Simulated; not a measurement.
# Hg5O10, PBE: a self-consistent calculation at fixed positions

Program: an electronic-structure code (development build), plane waves with its own PAW datasets. The cell is a slab in vacuum. It was generated, and needn't be a real material.

## Input

Lengths are in Å, energies in eV and positions fractional. Keys for the starting density, mixing and convergence are left out.

```yaml
crystal:
  lattice:
    - [3.534688, 0.0, 0.0]
    - [-0.65329, -3.42997, 0.0]
    - [0.0, 0.0, 29.48383105]
  atoms:
    - { symbol: Hg, position: [0.104341, 0.135949, 0.27768655] }
    - { symbol: Hg, position: [0.311481, 0.343775, 0.38713819] }
    - { symbol: Hg, position: [0.608053, 0.585272, 0.5016388] }
    - { symbol: Hg, position: [0.843701, 0.845892, 0.60963112] }
    - { symbol: Hg, position: [0.082186, 0.117051, 0.72164402] }
    - { symbol: O, position: [0.500096, 0.533899, 0.24297595] }
    - { symbol: O, position: [0.739684, 0.699219, 0.35473903] }
    - { symbol: O, position: [0.995642, 0.005023, 0.46770272] }
    - { symbol: O, position: [0.258807, 0.218954, 0.58055645] }
    - { symbol: O, position: [0.463305, 0.533997, 0.69412649] }
    - { symbol: O, position: [0.707943, 0.731563, 0.30469555] }
    - { symbol: O, position: [0.927073, 0.997903, 0.41587814] }
    - { symbol: O, position: [0.22537, 0.176484, 0.52930347] }
    - { symbol: O, position: [0.451243, 0.409386, 0.6399177] }
    - { symbol: O, position: [0.676646, 0.672972, 0.75702405] }
kpoints:
  mp_grid: { grid: [5, 5, 1], shift: [0.0, 0.5, 0.0] }
magnetization:
  spin_polarized: false
scf:
  occupations: { method: fermi_dirac }
hamiltonian:
  pseudopotentials: { kind: paw }
  xc: pbe
basis:
  ecutwfc: 420
```

## Result

- Free energy: -74709.8679 eV per cell, -4980.6579 eV per atom (its zero depends on the PAW datasets)
- Energy extrapolated to zero smearing: -74709.6957 eV per cell
- Valence electrons: 160
- k-points at the start of the run: 13
- Spin: not polarised

Electrons near each atom are the smooth valence density's integral over a sphere (radii in Å: Hg 1.40, O 0.95). The spheres may overlap, only waves up to 11 Å⁻¹ are summed, and the values aren't ionic charges.

| Atom | Electrons |
|---|---|
| Hg 1 | 18.71 |
| Hg 2 | 18.96 |
| Hg 3 | 18.73 |
| Hg 4 | 18.72 |
| Hg 5 | 18.62 |
| O 6 | 5.38 |
| O 7 | 5.64 |
| O 8 | 5.57 |
| O 9 | 5.64 |
| O 10 | 5.49 |
| O 11 | 5.63 |
| O 12 | 5.68 |
| O 13 | 5.65 |
| O 14 | 5.51 |
| O 15 | 5.33 |

Long-wave Fourier components of the smooth valence density, as its integral over the cell times exp(-iG·r), in electrons:

| h k l | d, Å | Re | Im |
|---|---|---|---|
| 0 0 1 | 29.484 | -90.4 | -0.48 |
| 0 0 2 | 14.742 | -16.9 | -0.24 |
| 0 0 3 | 9.828 | 28.1 | 1.64 |
| 0 0 4 | 7.371 | 17.5 | -2.48 |
| 0 0 5 | 5.897 | -14.3 | 2.47 |
| 0 0 6 | 4.914 | -20.9 | -1.89 |
| 0 0 7 | 4.212 | 8.29 | 0.70 |
| 0 0 8 | 3.686 | 42.4 | 0.79 |
| 1 0 0 | 3.472 | 6.61 | -4.01 |
| 1 0 1 | 3.448 | -6.57 | 1.10 |
| 1 0 -1 | 3.448 | 8.01 | -3.77 |
| 0 1 0 | 3.430 | 2.55 | -8.75 |
| 0 1 1 | 3.407 | -5.55 | 6.99 |
| 0 1 -1 | 3.407 | 8.70 | -3.42 |

This state isn't known to be the ground state.
